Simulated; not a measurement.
# KCoF3, PBE with spin-orbit coupling: a self-consistent calculation at fixed positions

Program: an electronic-structure code (development build), plane waves with its own PAW datasets. The cell is a crystal's, with a point defect. It was generated, and needn't be a real material.

## Input

Lengths are in Å, energies in eV and positions fractional. Keys for the starting density, mixing and convergence are left out.

```yaml
crystal:
  lattice:
    - [3.98173, 0.050069, -0.016568]
    - [0.050069, 3.903548, 0.092747]
    - [-0.016568, 0.092747, 3.987023]
  atoms:
    - { symbol: K, position: [0.994886, 0.007546, 0.012126] }
    - { symbol: Co, position: [0.987595, 0.489633, 0.499603], spin: 3, spin_axis: [-0.00415, 0.02326, 0.99972] }
    - { symbol: F, position: [0.514406, 0.990169, 0.486152] }
    - { symbol: F, position: [0.530147, 0.506351, 0.009269] }
    - { symbol: F, position: [0.512298, 0.473303, 0.506493] }
kpoints:
  mp_grid: { grid: [5, 5, 5], shift: [0.5, 0.5, 0.0] }
magnetization:
  noncollinear: true
  spin_orbit: true
scf:
  occupations: { method: methfessel_paxton, width: 0.0254 }
hamiltonian:
  pseudopotentials: { kind: paw_fr }
  xc: pbe
basis:
  ecutwfc: 420
```

## Result

- Free energy: -9083.4014 eV per cell, -1816.6803 eV per atom (its zero depends on the PAW datasets)
- Energy extrapolated to zero smearing: -9083.4014 eV per cell
- Valence electrons: 47
- k-points at the start of the run: 125
- Spin: spinor wavefunctions
- Total spin moment of the cell: about (1.4, 2.4, 1.2) μB

Electrons near each atom are the smooth valence density's integral over a sphere (radii in Å: K 1.40, Co 1.39, F 0.96). The spheres may overlap, only waves up to 11 Å⁻¹ are summed, and the values aren't ionic charges. The spin moments are the program's own, under a smooth weight round each atom that overlaps its neighbours', so an atom can show some of a neighbour's spin and they needn't add up to the total.

| Atom | Electrons | Spin moment (x, y, z), μB |
|---|---|---|
| K 1 | 7.96 | 0.00, 0.00, 0.00 |
| Co 2 | 16.17 | 0.91, 1.58, 0.82 |
| F 3 | 6.63 | 0.14, 0.25, 0.13 |
| F 4 | 6.64 | 0.12, 0.20, 0.10 |
| F 5 | 6.68 | 0.27, 0.47, 0.25 |

Long-wave Fourier components of the smooth valence density, as its integral over the cell times exp(-iG·r), in electrons:

| h k l | d, Å | Re | Im |
|---|---|---|---|
| 0 0 1 | 3.984 | -13.7 | -1.16 |
| 1 0 0 | 3.981 | 1.87 | 3.51 |
| 0 1 0 | 3.899 | -13.6 | -1.56 |
| 0 1 1 | 2.855 | 11.5 | 0.61 |
| 1 0 -1 | 2.829 | -2.26 | -0.83 |
| 1 1 0 | 2.822 | -2.22 | -2.43 |
| 1 0 1 | 2.803 | -2.12 | -0.53 |
| 1 -1 0 | 2.751 | -2.44 | -1.02 |
| 0 1 -1 | 2.723 | 11.0 | 1.96 |
| 1 1 1 | 2.333 | 19.0 | -0.02 |
| 1 -1 -1 | 2.307 | 19.1 | 0.09 |
| 1 1 -1 | 2.273 | 18.6 | -0.17 |
| 1 -1 1 | 2.223 | 18.6 | 0.20 |
| 0 0 2 | 1.992 | 24.2 | -0.52 |

This state isn't known to be the ground state.
